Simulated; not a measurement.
# K2F6RhCo, LDA: a self-consistent calculation at fixed positions

Program: an electronic-structure code (development build), plane waves with its own PAW datasets. The cell is a crystal's, with a point defect. It was generated, and needn't be a real material.

## Input

Lengths are in Å, energies in eV and positions fractional. Keys for the starting density, mixing and convergence are left out.

```yaml
crystal:
  lattice:
    - [8.112407, 0.068587, 0.033557]
    - [0.034294, 4.056752, -0.021858]
    - [0.016778, -0.021858, 4.014499]
  atoms:
    - { symbol: K, position: [0.005379, 0.967403, 0.028916] }
    - { symbol: K, position: [0.487043, 0.005911, 0.989837] }
    - { symbol: F, position: [0.005942, 0.484232, 0.450371] }
    - { symbol: F, position: [0.502739, 0.476216, 0.490915] }
    - { symbol: F, position: [0.251039, 0.06008, 0.495351] }
    - { symbol: F, position: [0.747678, 0.978444, 0.529025] }
    - { symbol: F, position: [0.249744, 0.513926, 0.971337] }
    - { symbol: F, position: [0.765409, 0.5139, 0.969565] }
    - { symbol: Rh, position: [0.244467, 0.507379, 0.519019] }
    - { symbol: Co, position: [0.738414, 0.531425, 0.544056] }
kpoints:
  mp_grid: { grid: [3, 5, 5], shift: [0.0, 0.5, 0.5] }
magnetization:
  spin_polarized: true
  magnetic_field: -69.33
scf:
  occupations: { method: fermi_dirac }
hamiltonian:
  pseudopotentials: { kind: paw }
  xc: lda
basis:
  ecutwfc: 420
```

## Result

- Free energy: -19097.4639 eV per cell, -1909.7464 eV per atom (its zero depends on the PAW datasets)
- Energy extrapolated to zero smearing: -19097.3661 eV per cell
- Valence electrons: 94
- k-points at the start of the run: 38
- Spin: collinear
- Total spin moment of the cell: about -2.4 μB

Electrons near each atom are the smooth valence density's integral over a sphere (radii in Å: K 1.40, F 0.96, Rh 1.40, Co 1.39). The spheres may overlap, only waves up to 11 Å⁻¹ are summed, and the values aren't ionic charges. The spin moments are the program's own, from other spheres that don't overlap.

| Atom | Electrons | Spin moment, μB |
|---|---|---|
| K 1 | 7.86 | 0.00 |
| K 2 | 7.84 | 0.00 |
| F 3 | 6.71 | -0.01 |
| F 4 | 6.70 | -0.04 |
| F 5 | 6.79 | 0.01 |
| F 6 | 6.72 | -0.09 |
| F 7 | 6.80 | 0.01 |
| F 8 | 6.76 | -0.10 |
| Rh 9 | 17.05 | 0.20 |
| Co 10 | 17.33 | -2.16 |

Long-wave Fourier components of the smooth valence density, as its integral over the cell times exp(-iG·r), in electrons:

| h k l | d, Å | Re | Im |
|---|---|---|---|
| 1 0 0 | 8.111 | -0.05 | -0.74 |
| 0 1 0 | 4.056 | -26.8 | 2.55 |
| 2 0 0 | 4.056 | -26.5 | -1.92 |
| 0 0 1 | 4.014 | -25.9 | 5.56 |
| 1 1 0 | 3.653 | -5.33 | 0.35 |
| 1 0 1 | 3.610 | -2.20 | -4.49 |
| 1 -1 0 | 3.603 | 4.71 | -2.85 |
| 1 0 -1 | 3.586 | 5.10 | 1.57 |
| 2 1 0 | 2.893 | 21.8 | -0.69 |
| 0 1 -1 | 2.869 | 21.9 | 5.71 |
| 2 0 1 | 2.865 | 21.2 | -5.28 |
| 2 -1 0 | 2.844 | 20.7 | 5.45 |
| 2 0 -1 | 2.841 | 20.7 | 14.2 |
| 0 1 1 | 2.838 | 19.6 | -2.79 |

This state isn't known to be the ground state.
